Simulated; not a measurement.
# Se2CuAg, r2SCANh: a self-consistent calculation at fixed positions

Program: an electronic-structure code (development build), plane waves with its own PAW datasets. The cell is a known structure type with other elements put in, then strained and with its atoms displaced. It was generated, and needn't be a real material.

## Input

Lengths are in Å, energies in eV and positions fractional. Keys for the starting density, mixing and convergence are left out.

```yaml
crystal:
  lattice:
    - [2.874684, -0.008272, -0.030251]
    - [-0.010737, 3.808369, -0.016983]
    - [-0.066658, -0.028829, 6.518175]
  atoms:
    - { symbol: Se, position: [0.495627, 0.510882, 0.782113] }
    - { symbol: Cu, position: [0.517356, 0.005559, 0.53194], spin: 1.0 }
    - { symbol: Ag, position: [0.017775, 0.492986, 0.468475] }
    - { symbol: Se, position: [0.993508, 0.981385, 0.228061] }
kpoints:
  mp_grid: { grid: [4, 3, 2], shift: [0, 0, 0] }
magnetization:
  spin_polarized: true
scf:
  occupations: { method: cold, width: 0.0451 }
hamiltonian:
  pseudopotentials: { kind: paw }
  xc: r2scanh
basis:
  ecutwfc: 500
```

## Result

The hybrid ran on the mesh above. Its free energy and density were then corrected to a 6×5×3 mesh, by adding the change that an r2SCAN run showed between the two meshes.

- Free energy: -25187.9499 eV per cell, -6296.9875 eV per atom (its zero depends on the PAW datasets)
- Valence electrons: 70
- k-points at the start of the run: 14
- Spin: collinear
- Total spin moment of the cell: about -0.1 μB

Electrons near each atom are the smooth valence density's integral over a sphere (radii in Å: Se 1.40, Cu 1.40, Ag 1.40). The spheres may overlap, only waves up to 11 Å⁻¹ are summed, and the values aren't ionic charges. The spin moments are the program's own, from other spheres that don't overlap.

| Atom | Electrons | Spin moment, μB |
|---|---|---|
| Se 1 | 15.13 | -0.02 |
| Cu 2 | 19.20 | -0.02 |
| Ag 3 | 18.77 | -0.01 |
| Se 4 | 15.16 | -0.02 |

Long-wave Fourier components of the smooth valence density, as its integral over the cell times exp(-iG·r), in electrons:

| h k l | d, Å | Re | Im |
|---|---|---|---|
| 0 0 1 | 6.517 | -29.4 | 0.01 |
| 0 1 0 | 3.808 | 1.39 | 1.07 |
| 0 1 -1 | 3.301 | -2.97 | 18.2 |
| 0 1 1 | 3.275 | -1.90 | -15.3 |
| 0 0 2 | 3.259 | 4.80 | 0.64 |
| 1 0 0 | 2.874 | -2.12 | 0.33 |
| 1 0 -1 | 2.650 | 1.50 | 24.4 |
| 1 0 1 | 2.610 | 1.80 | -24.6 |
| 0 1 -2 | 2.487 | 1.85 | 13.0 |
| 0 1 2 | 2.465 | 1.97 | -17.9 |
| 1 -1 0 | 2.301 | -4.71 | 2.66 |
| 1 1 0 | 2.288 | -4.72 | 3.51 |
| 1 0 -2 | 2.178 | -4.03 | -2.55 |
| 1 -1 -1 | 2.177 | 25.1 | -1.52 |

This state isn't known to be the ground state.
